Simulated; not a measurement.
# H2La, HSE06: a self-consistent calculation at fixed positions

Program: an electronic-structure code (development build), plane waves with its own PAW datasets. The cell is strained, with displaced atoms. It was generated, and needn't be a real material.

## Input

Lengths are in Å, energies in eV and positions fractional. Keys for the starting density, mixing and convergence are left out.

```yaml
crystal:
  lattice:
    - [0.03162, 2.76665, 2.73708]
    - [2.831438, -0.027321, 2.796021]
    - [2.807428, 2.80158, -0.00331]
  atoms:
    - { symbol: H, position: [0.23998, 0.247602, 0.267614] }
    - { symbol: H, position: [0.776034, 0.745023, 0.737561] }
    - { symbol: La, position: [0.945772, 0.037109, 0.023662] }
kpoints:
  mp_grid: { grid: [3, 3, 3], shift: [0, 0, 0] }
magnetization:
  spin_polarized: false
scf:
  occupations: { method: fermi_dirac }
hamiltonian:
  pseudopotentials: { kind: paw }
  xc: hse06
basis:
  ecutwfc: 420
```

## Result

The hybrid ran on the mesh above. Its free energy and density were then corrected to a 6×6×6 mesh, by adding the change that a PBE run showed between the two meshes.

- Free energy: -6288.3496 eV per cell, -2096.1165 eV per atom (its zero depends on the PAW datasets)
- Valence electrons: 13
- k-points at the start of the run: 14
- Spin: not polarised

Electrons near each atom are the smooth valence density's integral over a sphere (radii in Å: H 0.66, La 1.40). The spheres may overlap, only waves up to 11 Å⁻¹ are summed, and the values aren't ionic charges.

| Atom | Electrons |
|---|---|
| H 1 | 0.69 |
| H 2 | 0.69 |
| La 3 | 8.17 |

Long-wave Fourier components of the smooth valence density, as its integral over the cell times exp(-iG·r), in electrons:

| h k l | d, Å | Re | Im |
|---|---|---|---|
| 0 1 0 | 3.264 | 4.37 | -1.03 |
| 0 0 1 | 3.227 | 4.22 | -0.65 |
| 1 1 1 | 3.221 | 4.40 | -0.18 |
| 1 0 0 | 3.173 | 4.24 | 1.41 |
| 0 1 1 | 2.803 | 1.82 | -1.35 |
| 1 0 1 | 2.797 | 2.00 | 0.78 |
| 1 1 0 | 2.767 | 1.99 | 0.41 |
| 0 1 -1 | 1.990 | 2.38 | -0.08 |
| 1 2 1 | 1.989 | 2.35 | -0.40 |
| 1 1 2 | 1.983 | 2.35 | -0.32 |
| 1 -1 0 | 1.977 | 2.13 | 0.68 |
| 1 0 -1 | 1.950 | 2.08 | 0.58 |
| 2 1 1 | 1.946 | 2.15 | 0.29 |
| 0 2 1 | 1.700 | 0.56 | -0.33 |

This state isn't known to be the ground state.
